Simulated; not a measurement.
# Mn2S4K4, PBE: a self-consistent calculation at fixed positions

Program: an electronic-structure code (development build), plane waves with its own PAW datasets. The cell is disordered. It was generated, and needn't be a real material.

## Input

Lengths are in Å, energies in eV and positions fractional. Keys for the starting density, mixing and convergence are left out.

```yaml
crystal:
  lattice:
    - [6.661406, 0.074328, 2.195335]
    - [-0.612386, 6.118061, 0.142337]
    - [-0.393944, 0.250503, 6.613373]
  atoms:
    - { symbol: Mn, position: [0.459441, 0.865617, 0.356526] }
    - { symbol: Mn, position: [0.319121, 0.211244, 0.155616] }
    - { symbol: S, position: [0.408863, 0.527643, 0.634239] }
    - { symbol: S, position: [0.068168, 0.455095, 0.662304] }
    - { symbol: S, position: [0.080121, 0.731379, 0.896904] }
    - { symbol: S, position: [0.246287, 0.662121, 0.15877] }
    - { symbol: K, position: [0.654507, 0.600553, 0.936641] }
    - { symbol: K, position: [0.827978, 0.603551, 0.384604] }
    - { symbol: K, position: [0.888965, 0.121492, 0.07496] }
    - { symbol: K, position: [0.591183, 0.113656, 0.703786] }
kpoints:
  mp_grid: { grid: [3, 3, 3], shift: [0.0, 0.5, 0.0] }
magnetization:
  spin_polarized: false
scf:
  occupations: { method: fermi_dirac }
  lower_state_search: "off"
hamiltonian:
  pseudopotentials: { kind: paw }
  xc: pbe
basis:
  ecutwfc: 420
```

## Result

- Free energy: -17550.0445 eV per cell, -1755.0044 eV per atom (its zero depends on the PAW datasets)
- Energy extrapolated to zero smearing: -17549.6982 eV per cell
- Valence electrons: 90
- k-points at the start of the run: 14
- Spin: not polarised

Electrons near each atom are the smooth valence density's integral over a sphere (radii in Å: Mn 1.40, S 1.32, K 1.40). The spheres may overlap, only waves up to 11 Å⁻¹ are summed, and the values aren't ionic charges.

| Atom | Electrons |
|---|---|
| Mn 1 | 14.02 |
| Mn 2 | 13.87 |
| S 3 | 5.22 |
| S 4 | 5.19 |
| S 5 | 5.21 |
| S 6 | 5.19 |
| K 7 | 7.94 |
| K 8 | 7.93 |
| K 9 | 7.88 |
| K 10 | 7.87 |

Long-wave Fourier components of the smooth valence density, as its integral over the cell times exp(-iG·r), in electrons:

| h k l | d, Å | Re | Im |
|---|---|---|---|
| 1 0 0 | 6.748 | -15.6 | -6.32 |
| 0 0 1 | 6.383 | 5.82 | -13.5 |
| 0 1 0 | 6.107 | -1.51 | 4.55 |
| 1 0 1 | 5.399 | -2.33 | 3.25 |
| 1 -1 0 | 4.765 | -5.48 | 0.22 |
| 0 1 1 | 4.624 | 3.34 | -19.6 |
| 1 1 0 | 4.324 | -14.6 | -3.94 |
| 0 1 -1 | 4.228 | 0.14 | 0.43 |
| 1 0 -1 | 4.127 | 18.3 | -7.72 |
| 1 -1 1 | 4.049 | 13.4 | -7.65 |
| 1 1 1 | 4.041 | -4.00 | 15.8 |
| 1 -1 -1 | 3.623 | 15.1 | -0.82 |
| 2 0 0 | 3.374 | 3.12 | 11.4 |
| 2 0 1 | 3.371 | 13.2 | 4.60 |

This state isn't known to be the ground state.
